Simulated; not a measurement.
# Pt8Na4, r2SCAN: a self-consistent calculation at fixed positions

Program: an electronic-structure code (development build), plane waves with its own PAW datasets. The cell is strained, with displaced atoms. It was generated, and needn't be a real material.

## Input

Lengths are in Å, energies in eV and positions fractional. Keys for the starting density, mixing and convergence are left out.

```yaml
crystal:
  lattice:
    - [-3.843277, 7.542422, 3.845557]
    - [3.809824, -0.007773, 3.827651]
    - [3.793597, 3.742144, 0.008454]
  atoms:
    - { symbol: Pt, position: [0.252554, 0.741688, 0.492416] }
    - { symbol: Pt, position: [0.738688, 0.257325, 0.5017] }
    - { symbol: Pt, position: [0.998104, 0.501143, 0.500903] }
    - { symbol: Pt, position: [0.495745, 0.984202, 0.494536] }
    - { symbol: Pt, position: [0.24847, 0.750058, 0.001095] }
    - { symbol: Pt, position: [0.752192, 0.248273, 0.003693] }
    - { symbol: Pt, position: [0.247984, 0.239828, 0.491724] }
    - { symbol: Pt, position: [0.750363, 0.742878, 0.498973] }
    - { symbol: Na, position: [0.06368, 0.199285, 0.124416] }
    - { symbol: Na, position: [0.561548, 0.687553, 0.129957] }
    - { symbol: Na, position: [0.429658, 0.324454, 0.872954] }
    - { symbol: Na, position: [0.935096, 0.820295, 0.87288] }
kpoints:
  mp_grid: { grid: [2, 4, 4], shift: [0.0, 0.0, 0.5] }
magnetization:
  spin_polarized: false
scf:
  occupations: { method: fermi_dirac, width: 0.1117 }
  lower_state_search: "off"
hamiltonian:
  pseudopotentials: { kind: paw }
  xc: r2scan
basis:
  ecutwfc: 500
```

## Result

- Free energy: -106253.9022 eV per cell, -8854.4918 eV per atom (its zero depends on the PAW datasets)
- Energy extrapolated to zero smearing: -106253.7984 eV per cell
- Valence electrons: 180
- k-points at the start of the run: 16
- Spin: not polarised

Electrons near each atom are the smooth valence density's integral over a sphere (radii in Å: Pt 1.40, Na 1.40). The spheres may overlap, only waves up to 11 Å⁻¹ are summed, and the values aren't ionic charges.

| Atom | Electrons |
|---|---|
| Pt 1 | 17.07 |
| Pt 2 | 17.02 |
| Pt 3 | 17.03 |
| Pt 4 | 17.04 |
| Pt 5 | 17.05 |
| Pt 6 | 17.04 |
| Pt 7 | 17.04 |
| Pt 8 | 17.05 |
| Na 9 | 8.33 |
| Na 10 | 8.34 |
| Na 11 | 8.35 |
| Na 12 | 8.33 |

Long-wave Fourier components of the smooth valence density, as its integral over the cell times exp(-iG·r), in electrons:

| h k l | d, Å | Re | Im |
|---|---|---|---|
| 1 0 0 | 8.812 | -0.74 | -0.66 |
| 0 1 0 | 4.605 | -1.77 | 1.42 |
| 0 1 1 | 4.582 | 0.92 | -2.05 |
| 1 0 1 | 4.530 | 0.48 | 0.74 |
| 2 0 0 | 4.406 | -35.4 | 0.02 |
| 1 -1 0 | 4.392 | -34.1 | 0.35 |
| 1 1 1 | 4.380 | 34.1 | 3.77 |
| 0 0 1 | 4.367 | -34.9 | -2.17 |
| 1 1 0 | 3.828 | 0.01 | -2.36 |
| 1 -1 -1 | 3.810 | 0.28 | 0.96 |
| 2 0 1 | 3.759 | -1.41 | 2.00 |
| 1 0 -1 | 3.494 | 2.29 | -0.84 |
| 2 -1 0 | 3.486 | 2.43 | -1.13 |
| 2 1 1 | 3.484 | 2.19 | -1.34 |

This state isn't known to be the ground state.
